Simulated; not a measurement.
# Zr2S2Ge2, a composed functional: a self-consistent calculation at fixed positions

Program: an electronic-structure code (development build), plane waves with its own PAW datasets. The cell is a known structure type with other elements put in, at an estimated volume. It was generated, and needn't be a real material.

## Input

Lengths are in Å, energies in eV and positions fractional. Keys for the starting density, mixing and convergence are left out.

```yaml
crystal:
  lattice:
    - [3.6025, 0.0, 0.0]
    - [0.0, 3.6025, 0.0]
    - [0.0, 0.0, 8.040009]
  atoms:
    - { symbol: Zr, position: [0.0, 0.5, 0.263] }
    - { symbol: Zr, position: [0.5, 0.0, 0.737] }
    - { symbol: S, position: [0.0, 0.5, 0.62] }
    - { symbol: S, position: [0.5, 0.0, 0.38] }
    - { symbol: Ge, position: [0.0, 0.0, 0.0] }
    - { symbol: Ge, position: [0.5, 0.5, 0.0] }
kpoints:
  mp_grid: { grid: [5, 5, 3], shift: [0.0, 0.0, 0.5] }
magnetization:
  spin_polarized: false
scf:
  occupations: { method: fermi_dirac }
  lower_state_search: "off"
hamiltonian:
  pseudopotentials: { kind: paw }
  xc: { exchange: rpw86, correlation: lda }
basis:
  ecutwfc: 420
```

## Result

- Free energy: -19130.6301 eV per cell, -3188.4383 eV per atom (its zero depends on the PAW datasets)
- Energy extrapolated to zero smearing: -19130.5957 eV per cell
- Valence electrons: 64
- k-points at the start of the run: 12
- Spin: not polarised

Electrons near each atom are the smooth valence density's integral over a sphere (radii in Å: Zr 1.40, S 1.32, Ge 1.40). The spheres may overlap, only waves up to 11 Å⁻¹ are summed, and the values aren't ionic charges.

| Atom | Electrons |
|---|---|
| Zr 1 | 10.05 |
| Zr 2 | 10.05 |
| S 3 | 5.52 |
| S 4 | 5.52 |
| Ge 5 | 13.45 |
| Ge 6 | 13.45 |

Long-wave Fourier components of the smooth valence density, as its integral over the cell times exp(-iG·r), in electrons:

| h k l | d, Å | Re | Im |
|---|---|---|---|
| 0 0 1 | 8.040 | 16.8 | 0.00 |
| 0 0 2 | 4.020 | 7.45 | 0.00 |
| 0 1 1 | 3.288 | 0.00 | 8.80 |
| 0 1 -1 | 3.288 | 0.00 | -8.80 |
| 1 0 1 | 3.288 | 0.00 | -8.80 |
| 1 0 -1 | 3.288 | 0.00 | 8.80 |
| 0 1 2 | 2.683 | 0.00 | 2.87 |
| 0 1 -2 | 2.683 | 0.00 | -2.87 |
| 1 0 2 | 2.683 | 0.00 | -2.87 |
| 1 0 -2 | 2.683 | 0.00 | 2.87 |
| 0 0 3 | 2.680 | 23.2 | 0.00 |
| 1 1 0 | 2.547 | 4.14 | 0.00 |
| 1 -1 0 | 2.547 | 4.14 | 0.00 |
| 1 1 1 | 2.428 | 20.3 | 0.00 |

This state isn't known to be the ground state.
